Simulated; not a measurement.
# S8CuFeCr4, a composed functional: a self-consistent calculation at fixed positions

Program: an electronic-structure code (development build), plane waves with its own PAW datasets. The cell is disordered. It was generated, and needn't be a real material.

## Input

Lengths are in Å, energies in eV and positions fractional. Keys for the starting density, mixing and convergence are left out.

```yaml
crystal:
  lattice:
    - [5.699819, -1.286812, -1.17935]
    - [0.63777, 6.483135, -1.297924]
    - [-0.462575, 0.258069, 6.605775]
  atoms:
    - { symbol: S, position: [0.667442, 0.243951, 0.661815] }
    - { symbol: S, position: [0.295922, 0.095575, 0.442618] }
    - { symbol: S, position: [0.492036, 0.258711, 0.231261] }
    - { symbol: S, position: [0.066434, 0.771438, 0.30301] }
    - { symbol: S, position: [0.696221, 0.377907, 0.013243] }
    - { symbol: S, position: [0.197402, 0.726534, 0.98469] }
    - { symbol: S, position: [0.536639, 0.793008, 0.584718] }
    - { symbol: S, position: [0.982645, 0.118642, 0.89911] }
    - { symbol: Cu, position: [0.824921, 0.538829, 0.504184] }
    - { symbol: Fe, position: [0.382845, 0.052801, 0.838749] }
    - { symbol: Cr, position: [0.662117, 0.76443, 0.006071] }
    - { symbol: Cr, position: [0.314466, 0.44787, 0.71067] }
    - { symbol: Cr, position: [0.117543, 0.394042, 0.257701] }
    - { symbol: Cr, position: [0.847814, 0.080605, 0.37712] }
kpoints:
  mp_grid: { grid: [3, 3, 3], shift: [0.0, 0.0, 0.0] }
magnetization:
  spin_polarized: false
scf:
  occupations: { method: fermi_dirac }
  lower_state_search: "off"
hamiltonian:
  pseudopotentials: { kind: paw }
  xc:
    exchange: { pbe: { weight: 1.0, kappa: 1.298, mu: 0.2196 } }
    correlation: pbesol
basis:
  ecutwfc: 420
```

## Result

- Free energy: -31913.1419 eV per cell, -2279.5101 eV per atom (its zero depends on the PAW datasets)
- Energy extrapolated to zero smearing: -31912.7455 eV per cell
- Valence electrons: 139
- k-points at the start of the run: 14
- Spin: not polarised

Electrons near each atom are the smooth valence density's integral over a sphere (radii in Å: S 1.32, Cu 1.40, Fe 1.40, Cr 1.40). The spheres may overlap, only waves up to 11 Å⁻¹ are summed, and the values aren't ionic charges.

| Atom | Electrons |
|---|---|
| S 1 | 5.46 |
| S 2 | 5.45 |
| S 3 | 5.38 |
| S 4 | 5.32 |
| S 5 | 5.40 |
| S 6 | 5.14 |
| S 7 | 5.16 |
| S 8 | 5.16 |
| Cu 9 | 18.18 |
| Fe 10 | 15.31 |
| Cr 11 | 12.88 |
| Cr 12 | 12.91 |
| Cr 13 | 13.06 |
| Cr 14 | 13.01 |

Long-wave Fourier components of the smooth valence density, as its integral over the cell times exp(-iG·r), in electrons:

| h k l | d, Å | Re | Im |
|---|---|---|---|
| 0 1 0 | 6.496 | -7.65 | -10.7 |
| 0 0 1 | 6.256 | -8.75 | 1.71 |
| 1 0 0 | 5.686 | -1.83 | 5.79 |
| 0 1 -1 | 5.017 | 16.5 | 5.36 |
| 1 0 -1 | 4.990 | -26.5 | 14.5 |
| 1 -1 0 | 4.588 | -0.51 | -1.08 |
| 0 1 1 | 4.126 | 12.5 | 11.0 |
| 1 1 -1 | 4.034 | -6.09 | 2.68 |
| 1 1 0 | 4.024 | -22.5 | -4.84 |
| 1 -1 -1 | 3.885 | -5.85 | 4.94 |
| 1 0 1 | 3.706 | -5.07 | -35.3 |
| 1 -1 1 | 3.538 | 14.9 | 6.67 |
| 0 2 0 | 3.248 | 15.8 | -6.60 |
| 1 0 -2 | 3.155 | -0.67 | 28.8 |

This state isn't known to be the ground state.
